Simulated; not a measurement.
# Ba2I2F7C, PBE: a self-consistent calculation at fixed positions

Program: an electronic-structure code (development build), plane waves with its own PAW datasets. The cell is a crystal's, with a point defect. It was generated, and needn't be a real material.

## Input

Lengths are in Å, energies in eV and positions fractional. Keys for the starting density, mixing and convergence are left out.

```yaml
crystal:
  lattice:
    - [4.4666, 0.011577, 0.0175]
    - [2.212949, -7.879091, 0.001477]
    - [-0.024694, -0.005838, -6.317461]
  atoms:
    - { symbol: Ba, position: [0.846423, 0.315686, 0.468393] }
    - { symbol: Ba, position: [0.14382, 0.715153, 0.946844] }
    - { symbol: I, position: [0.421421, 0.139594, 0.982403] }
    - { symbol: I, position: [0.56772, 0.846843, 0.52001] }
    - { symbol: F, position: [0.294041, 0.384254, 0.19256] }
    - { symbol: F, position: [0.675922, 0.628634, 0.696861] }
    - { symbol: F, position: [0.307582, 0.338061, 0.711344] }
    - { symbol: F, position: [0.673237, 0.691174, 0.236629] }
    - { symbol: C, position: [0.477191, 0.083869, 0.302427] }
    - { symbol: F, position: [0.532314, 0.93902, 0.817407] }
    - { symbol: F, position: [0.892054, 0.142108, 0.033044] }
    - { symbol: F, position: [0.073104, 0.871711, 0.497637] }
kpoints:
  mp_grid: { grid: [4, 3, 3], shift: [0.5, 0.5, 0.5] }
magnetization:
  spin_polarized: false
scf:
  occupations: { method: fermi_dirac }
  lower_state_search: "off"
hamiltonian:
  pseudopotentials: { kind: paw }
  xc: pbe
basis:
  ecutwfc: 420
```

## Result

- Free energy: -32829.5076 eV per cell, -2735.7923 eV per atom (its zero depends on the PAW datasets)
- Energy extrapolated to zero smearing: -32829.4533 eV per cell
- Valence electrons: 107
- k-points at the start of the run: 18
- Spin: not polarised

Electrons near each atom are the smooth valence density's integral over a sphere (radii in Å: Ba 1.40, I 1.40, F 0.96, C 1.06). The spheres may overlap, only waves up to 11 Å⁻¹ are summed, and the values aren't ionic charges.

| Atom | Electrons |
|---|---|
| Ba 1 | 7.31 |
| Ba 2 | 7.28 |
| I 3 | 15.38 |
| I 4 | 15.32 |
| F 5 | 6.67 |
| F 6 | 6.75 |
| F 7 | 6.70 |
| F 8 | 6.69 |
| C 9 | 3.52 |
| F 10 | 6.88 |
| F 11 | 6.69 |
| F 12 | 6.68 |

Long-wave Fourier components of the smooth valence density, as its integral over the cell times exp(-iG·r), in electrons:

| h k l | d, Å | Re | Im |
|---|---|---|---|
| 0 1 0 | 7.885 | 16.2 | 2.32 |
| 0 0 1 | 6.317 | 0.12 | 5.18 |
| 0 1 1 | 4.934 | -1.82 | -16.1 |
| 0 1 -1 | 4.926 | 8.58 | -22.0 |
| 1 0 0 | 4.303 | -24.5 | 0.57 |
| 1 1 0 | 4.292 | -26.1 | -1.26 |
| 0 2 0 | 3.942 | -17.0 | 4.19 |
| 1 0 -1 | 3.570 | -2.67 | -6.19 |
| 1 1 -1 | 3.562 | -2.85 | 20.1 |
| 1 0 1 | 3.543 | 0.30 | -17.8 |
| 1 1 1 | 3.538 | -0.21 | 9.96 |
| 1 -1 0 | 3.412 | 4.89 | 4.02 |
| 1 2 0 | 3.395 | 8.50 | -1.32 |
| 0 2 1 | 3.347 | -2.03 | -29.7 |

This state isn't known to be the ground state.
